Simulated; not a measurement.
# Zn2As2Lu, PBE0: a self-consistent calculation at fixed positions

Program: an electronic-structure code (development build), plane waves with its own PAW datasets. The cell is a known structure type with other elements put in, then strained and with its atoms displaced. It was generated, and needn't be a real material.

## Input

Lengths are in Å, energies in eV and positions fractional. Keys for the starting density, mixing and convergence are left out.

```yaml
crystal:
  lattice:
    - [2.063285, 3.682279, -0.058717]
    - [-2.141537, 3.727458, -0.011054]
    - [-0.079664, -0.067327, 7.051266]
  atoms:
    - { symbol: Zn, position: [0.314473, 0.347004, 0.621439] }
    - { symbol: Zn, position: [0.719186, 0.635057, 0.39146] }
    - { symbol: As, position: [0.343344, 0.350225, 0.244444] }
    - { symbol: As, position: [0.674909, 0.672097, 0.730661] }
    - { symbol: Lu, position: [0.99546, 0.003039, 0.98266] }
kpoints:
  mp_grid: { grid: [3, 3, 2], shift: [0, 0, 0] }
magnetization:
  spin_polarized: false
scf:
  occupations: { method: fermi_dirac }
hamiltonian:
  pseudopotentials: { kind: paw }
  xc: pbe0
basis:
  ecutwfc: 420
```

## Result

The hybrid ran on the mesh above. Its free energy and density were then corrected to a 5×5×3 mesh, by adding the change that a PBE run showed between the two meshes.

- Free energy: -31084.8245 eV per cell, -6216.9649 eV per atom (its zero depends on the PAW datasets)
- Valence electrons: 79
- k-points at the start of the run: 10
- Spin: not polarised

Electrons near each atom are the smooth valence density's integral over a sphere (radii in Å: Zn 1.40, As 1.40, Lu 1.40). The spheres may overlap, only waves up to 11 Å⁻¹ are summed, and the values aren't ionic charges.

| Atom | Electrons |
|---|---|
| Zn 1 | 11.28 |
| Zn 2 | 11.28 |
| As 3 | 14.15 |
| As 4 | 14.27 |
| Lu 5 | 22.66 |

Long-wave Fourier components of the smooth valence density, as its integral over the cell times exp(-iG·r), in electrons:

| h k l | d, Å | Re | Im |
|---|---|---|---|
| 0 0 1 | 7.049 | 4.93 | 3.05 |
| 1 1 0 | 3.704 | -2.05 | 2.08 |
| 0 1 0 | 3.690 | -4.54 | -0.16 |
| 1 0 0 | 3.622 | 2.04 | 1.76 |
| 0 0 2 | 3.525 | -1.51 | 0.37 |
| 1 1 -1 | 3.305 | 17.0 | 1.87 |
| 0 1 1 | 3.284 | 17.7 | 1.75 |
| 1 0 -1 | 3.261 | 29.2 | -3.51 |
| 0 1 -1 | 3.255 | 35.0 | -5.10 |
| 1 1 1 | 3.253 | 34.8 | 1.37 |
| 1 0 1 | 3.184 | 14.5 | -0.12 |
| 1 1 -2 | 2.578 | 10.8 | -6.40 |
| 1 0 -2 | 2.564 | 36.7 | -4.91 |
| 0 1 2 | 2.562 | 12.8 | 4.33 |

This state isn't known to be the ground state.
